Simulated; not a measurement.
# Cl6Ga2, PBE with spin-orbit coupling: a self-consistent calculation at fixed positions

Program: an electronic-structure code (development build), plane waves with its own PAW datasets. The cell is strained, with displaced atoms. It was generated, and needn't be a real material.

## Input

Lengths are in Å, energies in eV and positions fractional. Keys for the starting density, mixing and convergence are left out.

```yaml
crystal:
  lattice:
    - [-0.001821, 6.843493, -0.004789]
    - [5.909985, -3.423334, 0.031328]
    - [-1.869447, 3.426241, -5.741085]
  atoms:
    - { symbol: Cl, position: [0.739514, 0.019493, 0.010918] }
    - { symbol: Cl, position: [0.269294, 0.013722, 0.012177] }
    - { symbol: Cl, position: [0.323576, 0.181588, 0.574396] }
    - { symbol: Cl, position: [0.685807, 0.818673, 0.434357] }
    - { symbol: Cl, position: [0.157864, 0.559525, 0.193056] }
    - { symbol: Cl, position: [0.81153, 0.441075, 0.814753] }
    - { symbol: Ga, position: [0.333445, 0.912172, 0.209563] }
    - { symbol: Ga, position: [0.670885, 0.094778, 0.77937] }
kpoints:
  mp_grid: { grid: [3, 3, 3], shift: [0.5, 0.5, 0.0] }
magnetization:
  noncollinear: true
  spin_orbit: true
scf:
  occupations: { method: methfessel_paxton, width: 0.0309 }
hamiltonian:
  pseudopotentials: { kind: paw_fr }
  xc: pbe
basis:
  ecutwfc: 420
```

## Result

- Free energy: -14051.3250 eV per cell, -1756.4156 eV per atom (its zero depends on the PAW datasets)
- Energy extrapolated to zero smearing: -14051.3250 eV per cell
- Valence electrons: 68
- k-points at the start of the run: 14
- Spin: spinor wavefunctions, with every site's spin moment under 0.01 μB

Electrons near each atom are the smooth valence density's integral over a sphere (radii in Å: Cl 1.28, Ga 1.40). The spheres may overlap, only waves up to 11 Å⁻¹ are summed, and the values aren't ionic charges.

| Atom | Electrons |
|---|---|
| Cl 1 | 6.28 |
| Cl 2 | 6.33 |
| Cl 3 | 6.18 |
| Cl 4 | 6.20 |
| Cl 5 | 6.29 |
| Cl 6 | 6.35 |
| Ga 7 | 12.59 |
| Ga 8 | 12.61 |

Long-wave Fourier components of the smooth valence density, as its integral over the cell times exp(-iG·r), in electrons:

| h k l | d, Å | Re | Im |
|---|---|---|---|
| 0 0 1 | 5.729 | 10.0 | -0.47 |
| 0 1 0 | 5.610 | 24.2 | -1.59 |
| 1 -1 1 | 5.591 | -15.2 | -0.14 |
| 1 0 0 | 5.585 | -11.6 | 0.81 |
| 1 0 1 | 4.893 | -20.6 | -1.28 |
| 1 -1 0 | 4.889 | -21.5 | -1.28 |
| 0 1 -1 | 4.840 | -12.5 | -0.30 |
| 0 1 1 | 3.497 | 21.9 | -1.29 |
| 1 -1 2 | 3.470 | 17.4 | 1.48 |
| 1 0 -1 | 3.465 | 21.7 | 0.27 |
| 2 -1 1 | 3.422 | 26.8 | 1.41 |
| 1 -2 1 | 3.415 | -11.3 | 0.18 |
| 1 1 0 | 3.413 | -8.44 | 0.27 |
| 1 0 2 | 2.983 | -12.9 | 0.49 |

This state isn't known to be the ground state.
